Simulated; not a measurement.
# Pr5Ga2P2, r2SCAN: a self-consistent calculation at fixed positions

Program: an electronic-structure code (development build), plane waves with its own PAW datasets. The cell is a stack of two films. It was generated, and needn't be a real material.

## Input

Lengths are in Å, energies in eV and positions fractional. Keys for the starting density, mixing and convergence are left out.

```yaml
crystal:
  lattice:
    - [3.638132, -0.012384, 0.010361]
    - [1.829791, -3.15853, 0.012285]
    - [0.058905, -0.046637, 20.491923]
  atoms:
    - { symbol: Pr, position: [0.001192, 0.654368, 0.061755] }
    - { symbol: Pr, position: [0.345723, 0.96843, 0.185871] }
    - { symbol: Pr, position: [0.663394, 0.327317, 0.312237] }
    - { symbol: Pr, position: [0.018417, 0.656294, 0.436993] }
    - { symbol: Pr, position: [0.325922, 0.994138, 0.560584] }
    - { symbol: Ga, position: [0.103831, 0.199733, 0.707271] }
    - { symbol: Ga, position: [0.433733, 0.5298, 0.872536] }
    - { symbol: P, position: [0.427369, 0.537167, 0.746584] }
    - { symbol: P, position: [0.765922, 0.868893, 0.914951] }
kpoints:
  mp_grid: { grid: [6, 6, 1], shift: [0.0, 0.5, 0.0] }
magnetization:
  spin_polarized: false
scf:
  occupations: { method: fermi_dirac }
  lower_state_search: standard
hamiltonian:
  pseudopotentials: { kind: paw }
  xc: r2scan
basis:
  ecutwfc: 500
```

## Result

- Free energy: -43836.6378 eV per cell, -4870.7375 eV per atom (its zero depends on the PAW datasets)
- Energy extrapolated to zero smearing: -43836.0251 eV per cell
- Valence electrons: 101
- k-points at the start of the run: 18
- Spin: not polarised

Electrons near each atom are the smooth valence density's integral over a sphere (radii in Å: Pr 1.40, Ga 1.40, P 1.39). The spheres may overlap, only waves up to 11 Å⁻¹ are summed, and the values aren't ionic charges.

| Atom | Electrons |
|---|---|
| Pr 1 | 10.48 |
| Pr 2 | 10.57 |
| Pr 3 | 10.56 |
| Pr 4 | 10.58 |
| Pr 5 | 10.51 |
| Ga 6 | 12.49 |
| Ga 7 | 12.39 |
| P 8 | 4.80 |
| P 9 | 4.76 |

Long-wave Fourier components of the smooth valence density, as its integral over the cell times exp(-iG·r), in electrons:

| h k l | d, Å | Re | Im |
|---|---|---|---|
| 0 0 1 | 20.491 | -1.98 | 0.58 |
| 0 0 2 | 10.246 | -4.75 | 1.68 |
| 0 0 3 | 6.830 | -4.57 | -2.36 |
| 0 0 4 | 5.123 | -4.06 | 3.26 |
| 0 0 5 | 4.098 | -17.6 | -2.01 |
| 0 0 6 | 3.415 | -7.44 | -24.7 |
| 1 1 0 | 3.160 | 1.63 | -5.04 |
| 0 1 0 | 3.152 | -4.47 | 0.75 |
| 1 0 0 | 3.142 | 0.03 | -14.0 |
| 1 1 1 | 3.127 | 11.5 | 10.3 |
| 1 1 -1 | 3.120 | -2.40 | 4.67 |
| 0 1 1 | 3.118 | -2.04 | 4.01 |
| 0 1 -1 | 3.114 | -14.1 | 10.1 |
| 1 0 1 | 3.107 | 4.50 | 2.12 |

This state isn't known to be the ground state.
